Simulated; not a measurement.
# S8Mg2Sc4, r2SCAN: a self-consistent calculation at fixed positions

Program: an electronic-structure code (development build), plane waves with its own PAW datasets. The cell is strained, with displaced atoms. It was generated, and needn't be a real material.

## Input

Lengths are in Å, energies in eV and positions fractional. Keys for the starting density, mixing and convergence are left out.

```yaml
crystal:
  lattice:
    - [-0.050251, 5.334167, 5.280137]
    - [5.27971, -0.047978, 5.277865]
    - [5.266408, 5.318593, -0.034676]
  atoms:
    - { symbol: S, position: [0.389882, 0.362394, 0.387501] }
    - { symbol: S, position: [0.387846, 0.887151, 0.862998] }
    - { symbol: S, position: [0.379733, 0.391801, 0.855961] }
    - { symbol: S, position: [0.853335, 0.400342, 0.862535] }
    - { symbol: S, position: [0.857716, 0.384265, 0.367228] }
    - { symbol: S, position: [0.865393, 0.89058, 0.845556] }
    - { symbol: S, position: [0.383427, 0.868673, 0.389465] }
    - { symbol: S, position: [0.869334, 0.854633, 0.404748] }
    - { symbol: Mg, position: [0.970337, 0.008232, 0.987313] }
    - { symbol: Mg, position: [0.256582, 0.234594, 0.248825] }
    - { symbol: Sc, position: [0.620104, 0.63284, 0.606615] }
    - { symbol: Sc, position: [0.112098, 0.626134, 0.627116] }
    - { symbol: Sc, position: [0.627362, 0.633308, 0.142023] }
    - { symbol: Sc, position: [0.615217, 0.143338, 0.604203] }
kpoints:
  mp_grid: { grid: [3, 3, 3], shift: [0.0, 0.0, 0.0] }
magnetization:
  spin_polarized: false
scf:
  occupations: { method: gaussian, width: 0.0276 }
  lower_state_search: "off"
hamiltonian:
  pseudopotentials: { kind: paw }
  xc: r2scan
basis:
  ecutwfc: 500
```

## Result

- Free energy: -19689.5779 eV per cell, -1406.3984 eV per atom (its zero depends on the PAW datasets)
- Energy extrapolated to zero smearing: -19689.5779 eV per cell
- Valence electrons: 112
- k-points at the start of the run: 14
- Spin: not polarised

Electrons near each atom are the smooth valence density's integral over a sphere (radii in Å: S 1.32, Mg 1.40, Sc 1.40). The spheres may overlap, only waves up to 11 Å⁻¹ are summed, and the values aren't ionic charges.

| Atom | Electrons |
|---|---|
| S 1 | 5.49 |
| S 2 | 5.39 |
| S 3 | 5.45 |
| S 4 | 5.44 |
| S 5 | 5.51 |
| S 6 | 5.52 |
| S 7 | 5.54 |
| S 8 | 5.49 |
| Mg 9 | 9.11 |
| Mg 10 | 9.17 |
| Sc 11 | 9.59 |
| Sc 12 | 9.47 |
| Sc 13 | 9.45 |
| Sc 14 | 9.61 |

Long-wave Fourier components of the smooth valence density, as the integral over the cell of the density times exp(-iG·r), in electrons:

| h k l | d, Å | Re | Im |
|---|---|---|---|
| 1 0 0 | 6.163 | -6.90 | 7.95 |
| 0 1 0 | 6.159 | -4.22 | 4.63 |
| 0 0 1 | 6.139 | -8.94 | 5.47 |
| 1 1 1 | 6.086 | -6.52 | -2.41 |
| 1 0 1 | 5.350 | 2.92 | 2.37 |
| 0 1 1 | 5.298 | 0.50 | -0.70 |
| 1 1 0 | 5.296 | -1.56 | 0.60 |
| 1 -1 0 | 3.787 | 15.3 | -1.84 |
| 0 1 -1 | 3.776 | 15.5 | -1.45 |
| 1 0 -1 | 3.759 | 15.5 | -2.20 |
| 2 1 1 | 3.752 | 14.8 | 0.56 |
| 1 1 2 | 3.742 | 15.4 | 5.28 |
| 1 2 1 | 3.732 | 14.7 | 1.16 |
| 1 -1 1 | 3.234 | 14.3 | -12.1 |

This state isn't known to be the ground state.
